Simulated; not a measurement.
# Y2Cl2Pt2O8, PBE: a self-consistent calculation at fixed positions

Program: an electronic-structure code (development build), plane waves with its own PAW datasets. The cell is a known structure type with other elements put in, at an estimated volume. It was generated, and needn't be a real material.

## Input

Lengths are in Å, energies in eV and positions fractional. Keys for the starting density, mixing and convergence are left out.

```yaml
crystal:
  lattice:
    - [5.153345, 3.644542, 0.0]
    - [5.153345, -3.644542, 0.0]
    - [2.030247, 0.0, -6.58713]
  atoms:
    - { symbol: "Y", position: [0.22105, 0.22105, 0.88962] }
    - { symbol: "Y", position: [0.77895, 0.77895, 0.11038] }
    - { symbol: Cl, position: [0.00979, 0.00979, 0.23778] }
    - { symbol: Cl, position: [0.99021, 0.99021, 0.76222] }
    - { symbol: Pt, position: [0.36315, 0.36315, 0.2692] }
    - { symbol: Pt, position: [0.63685, 0.63685, 0.7308] }
    - { symbol: O, position: [0.2958, 0.2958, 0.5338] }
    - { symbol: O, position: [0.7042, 0.7042, 0.4662] }
    - { symbol: O, position: [0.4583, 0.4583, 0.797] }
    - { symbol: O, position: [0.5417, 0.5417, 0.203] }
    - { symbol: O, position: [0.50958, 0.88778, 0.8468] }
    - { symbol: O, position: [0.11222, 0.49042, 0.1532] }
    - { symbol: O, position: [0.49042, 0.11222, 0.1532] }
    - { symbol: O, position: [0.88778, 0.50958, 0.8468] }
kpoints:
  mp_grid: { grid: [3, 3, 3], shift: [0.5, 0.5, 0.5] }
magnetization:
  spin_polarized: false
scf:
  occupations: { method: methfessel_paxton, width: 0.2355 }
  lower_state_search: "off"
hamiltonian:
  pseudopotentials: { kind: paw }
  xc: pbe
basis:
  ecutwfc: 420
```

## Result

- Free energy: -39437.0314 eV per cell, -2816.9308 eV per atom (its zero depends on the PAW datasets)
- Energy extrapolated to zero smearing: -39437.0412 eV per cell
- Valence electrons: 120
- k-points at the start of the run: 10
- Spin: not polarised

Electrons near each atom are the smooth valence density's integral over a sphere (radii in Å: Y 1.40, Cl 1.28, Pt 1.40, O 0.95). The spheres may overlap, only waves up to 11 Å⁻¹ are summed, and the values aren't ionic charges.

| Atom | Electrons |
|---|---|
| Y 1 | 8.77 |
| Y 2 | 8.77 |
| Cl 3 | 6.24 |
| Cl 4 | 6.24 |
| Pt 5 | 18.38 |
| Pt 6 | 18.38 |
| O 7 | 5.71 |
| O 8 | 5.71 |
| O 9 | 5.71 |
| O 10 | 5.71 |
| O 11 | 5.72 |
| O 12 | 5.72 |
| O 13 | 5.72 |
| O 14 | 5.72 |

Long-wave Fourier components of the smooth valence density, as its integral over the cell times exp(-iG·r), in electrons:

| h k l | d, Å | Re | Im |
|---|---|---|---|
| 0 0 1 | 6.587 | 16.1 | 0.00 |
| 0 1 0 | 5.859 | -21.4 | 0.00 |
| 1 0 0 | 5.859 | -21.4 | 0.00 |
| 1 1 0 | 4.925 | -24.7 | 0.00 |
| 0 1 1 | 4.817 | -9.98 | 0.00 |
| 1 0 1 | 4.817 | -9.98 | 0.00 |
| 1 1 1 | 4.657 | 25.8 | 0.00 |
| 0 1 -1 | 4.040 | 16.2 | 0.00 |
| 1 0 -1 | 4.040 | 16.2 | 0.00 |
| 1 -1 0 | 3.644 | 51.0 | 0.00 |
| 1 1 -1 | 3.483 | -34.7 | 0.00 |
| 0 0 2 | 3.294 | -33.5 | 0.00 |
| 1 1 2 | 3.209 | -6.34 | 0.00 |
| 1 -1 1 | 3.189 | -7.39 | 0.00 |

This state isn't known to be the ground state.
